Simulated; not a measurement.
# Cd4Sb6S2, a composed functional: a self-consistent calculation at fixed positions

Program: an electronic-structure code (development build), plane waves with its own PAW datasets. The cell is a known structure type with other elements put in, at an estimated volume, with no exact symmetry. It was generated, and needn't be a real material.

## Input

Lengths are in Å, energies in eV and positions fractional. Keys for the starting density, mixing and convergence are left out.

```yaml
crystal:
  lattice:
    - [4.29265286, 4.69483833, -0.02591099]
    - [4.30244947, -4.70348973, -0.06513963]
    - [1.41574501, -0.03246986, -7.79043002]
  atoms:
    - { symbol: Cd, position: [0.140728, 0.854888, 0.003118] }
    - { symbol: Cd, position: [0.847712, 0.142936, 0.504182] }
    - { symbol: Cd, position: [0.649793, 0.350153, 0.930798] }
    - { symbol: Cd, position: [0.343318, 0.638824, 0.429065] }
    - { symbol: Sb, position: [0.193415, 0.106226, 0.669822] }
    - { symbol: Sb, position: [0.105223, 0.191352, 0.180603] }
    - { symbol: Sb, position: [0.022338, 0.458136, 0.95495] }
    - { symbol: Sb, position: [0.455351, 0.035171, 0.460017] }
    - { symbol: Sb, position: [0.441336, 0.354919, 0.233752] }
    - { symbol: Sb, position: [0.337813, 0.440376, 0.747635] }
    - { symbol: S, position: [0.621776, 0.861844, 0.94757] }
    - { symbol: S, position: [0.86114, 0.61245, 0.445907] }
kpoints:
  mp_grid: { grid: [3, 3, 3], shift: [0.5, 0.5, 0.5] }
magnetization:
  spin_polarized: false
scf:
  occupations: { method: fermi_dirac }
  lower_state_search: "off"
hamiltonian:
  pseudopotentials: { kind: paw }
  xc: { exchange: { rpbe: 0.65, slater: 0.35 }, correlation: lyp }
basis:
  ecutwfc: 420
```

## Result

- Free energy: -73008.7235 eV per cell, -6084.0603 eV per atom (its zero depends on the PAW datasets)
- Energy extrapolated to zero smearing: -73008.5946 eV per cell
- Valence electrons: 182
- k-points at the start of the run: 14
- Spin: not polarised

Electrons near each atom are the smooth valence density's integral over a sphere (radii in Å: Cd 1.40, Sb 1.40, S 1.32). The spheres may overlap, only waves up to 11 Å⁻¹ are summed, and the values aren't ionic charges.

| Atom | Electrons |
|---|---|
| Cd 1 | 18.77 |
| Cd 2 | 18.81 |
| Cd 3 | 18.99 |
| Cd 4 | 18.90 |
| Sb 5 | 13.65 |
| Sb 6 | 13.58 |
| Sb 7 | 13.67 |
| Sb 8 | 13.66 |
| Sb 9 | 13.59 |
| Sb 10 | 13.59 |
| S 11 | 5.01 |
| S 12 | 5.02 |

Long-wave Fourier components of the smooth valence density, as its integral over the cell times exp(-iG·r), in electrons:

| h k l | d, Å | Re | Im |
|---|---|---|---|
| 0 0 1 | 7.775 | 0.35 | -0.05 |
| 0 1 0 | 6.281 | -5.51 | -34.7 |
| 1 0 0 | 6.278 | -2.93 | -33.4 |
| 0 1 1 | 5.278 | -16.1 | -2.50 |
| 1 0 1 | 5.243 | 14.7 | 5.57 |
| 1 -1 0 | 4.699 | 0.56 | -0.24 |
| 1 0 -1 | 4.590 | 21.1 | -2.38 |
| 0 1 -1 | 4.570 | -21.9 | 3.43 |
| 1 1 0 | 4.220 | 32.2 | 0.41 |
| 1 1 1 | 4.044 | 1.03 | -2.56 |
| 1 -1 -1 | 4.036 | -4.39 | -35.4 |
| 1 -1 1 | 4.007 | 5.64 | -38.2 |
| 0 0 2 | 3.887 | 41.3 | 18.3 |
| 0 1 2 | 3.546 | 1.20 | -3.70 |

This state isn't known to be the ground state.
